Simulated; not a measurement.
# TiNaI2, PBE: a self-consistent calculation at fixed positions

Program: an electronic-structure code (development build), plane waves with its own PAW datasets. The cell is a known structure type with other elements put in, then strained and with its atoms displaced. It was generated, and needn't be a real material.

## Input

Lengths are in Å, energies in eV and positions fractional. Keys for the starting density, mixing and convergence are left out.

```yaml
crystal:
  lattice:
    - [2.104658, 3.574798, -0.005593]
    - [-2.017264, 3.524341, 0.038166]
    - [-2.132931, 1.195147, 8.127351]
  atoms:
    - { symbol: Ti, position: [0.924298, 0.017503, 0.97914] }
    - { symbol: Na, position: [0.500898, 0.026299, 0.48719] }
    - { symbol: I, position: [0.332653, 0.47374, 0.843266] }
    - { symbol: I, position: [0.803439, 0.593152, 0.194467] }
kpoints:
  mp_grid: { grid: [5, 5, 3], shift: [0.5, 0.5, 0.5] }
magnetization:
  spin_polarized: false
scf:
  occupations: { method: fermi_dirac, width: 0.0133 }
  lower_state_search: "off"
hamiltonian:
  pseudopotentials: { kind: paw }
  xc: pbe
basis:
  ecutwfc: 420
```

## Result

- Free energy: -19010.9090 eV per cell, -4752.7273 eV per atom (its zero depends on the PAW datasets)
- Energy extrapolated to zero smearing: -19010.9068 eV per cell
- Valence electrons: 55
- k-points at the start of the run: 38
- Spin: not polarised

Electrons near each atom are the smooth valence density's integral over a sphere (radii in Å: Ti 1.40, Na 1.40, I 1.40). The spheres may overlap, only waves up to 11 Å⁻¹ are summed, and the values aren't ionic charges.

| Atom | Electrons |
|---|---|
| Ti 1 | 11.43 |
| Na 2 | 8.18 |
| I 3 | 15.38 |
| I 4 | 15.24 |

Long-wave Fourier components of the smooth valence density, as its integral over the cell times exp(-iG·r), in electrons:

| h k l | d, Å | Re | Im |
|---|---|---|---|
| 0 0 1 | 8.098 | 16.6 | -0.90 |
| 0 0 2 | 4.049 | 1.40 | 7.01 |
| 1 0 0 | 3.556 | -1.57 | 4.83 |
| 1 1 0 | 3.507 | -4.38 | 8.02 |
| 0 1 1 | 3.501 | -0.73 | 1.48 |
| 1 0 -1 | 3.467 | -5.45 | 8.65 |
| 1 1 1 | 3.415 | -1.98 | 18.5 |
| 0 1 0 | 3.365 | -5.41 | 2.29 |
| 0 1 2 | 3.080 | 29.9 | -6.41 |
| 1 0 1 | 3.079 | 27.7 | -4.18 |
| 1 1 -1 | 3.051 | 26.8 | -7.26 |
| 1 0 -2 | 2.913 | -13.9 | 5.50 |
| 1 1 2 | 2.879 | -8.34 | 13.5 |
| 0 1 -1 | 2.823 | -13.7 | 1.22 |

This state isn't known to be the ground state.
